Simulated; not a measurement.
# Li, r2SCAN: a self-consistent calculation at fixed positions

Program: an electronic-structure code (development build), plane waves with its own PAW datasets. The system is an isolated atom, molecule or cluster in a periodic box.

## Input

Lengths are in Å, energies in eV and positions fractional. Keys for the starting density, mixing and convergence are left out.

```yaml
crystal:
  lattice:
    - [8.452792, 0.0, 0.0]
    - [0.0, 8.989197, 0.0]
    - [0.0, 0.0, 11.35482]
  atoms:
    - { symbol: Li, position: [0.046303, 0.323389, 0.067449] }
kpoints:
  mp_grid: { grid: [1, 1, 1], shift: [0.0, 0.0, 0.0] }
magnetization:
  spin_polarized: false
scf:
  occupations: { method: fermi_dirac }
  lower_state_search: "off"
hamiltonian:
  pseudopotentials: { kind: paw }
  xc: r2scan
basis:
  ecutwfc: 500
```

## Result

- Free energy: -203.3793 eV per cell, -203.3793 eV per atom (its zero depends on the PAW datasets)
- Energy extrapolated to zero smearing: -203.3100 eV per cell
- Valence electrons: 3
- k-points at the start of the run: 1
- Spin: not polarised

Electrons near each atom are the smooth valence density's integral over a sphere (radii in Å: Li 1.40). The spheres may overlap, only waves up to 11 Å⁻¹ are summed, and the values aren't ionic charges.

| Atom | Electrons |
|---|---|
| Li 1 | 2.17 |

Long-wave Fourier components of the smooth valence density, as its integral over the cell times exp(-iG·r), in electrons:

| h k l | d, Å | Re | Im |
|---|---|---|---|
| 0 0 1 | 11.355 | 2.50 | -1.13 |
| 0 1 0 | 8.989 | -1.15 | -2.32 |
| 1 0 0 | 8.453 | 2.43 | -0.73 |
| 0 1 1 | 7.048 | -1.88 | -1.54 |
| 0 1 -1 | 7.048 | -0.09 | -2.43 |
| 1 0 1 | 6.780 | 1.80 | -1.57 |
| 1 0 -1 | 6.780 | 2.37 | 0.32 |
| 1 1 0 | 6.158 | -1.57 | -1.68 |
| 1 -1 0 | 6.158 | -0.39 | 2.27 |
| 0 0 2 | 5.677 | 1.51 | -1.71 |
| 1 1 1 | 5.413 | -2.03 | -0.85 |
| 1 1 -1 | 5.413 | -0.71 | -2.09 |
| 1 -1 1 | 5.413 | 0.55 | 2.13 |
| 1 -1 -1 | 5.413 | -1.23 | 1.83 |

This state isn't known to be the ground state.
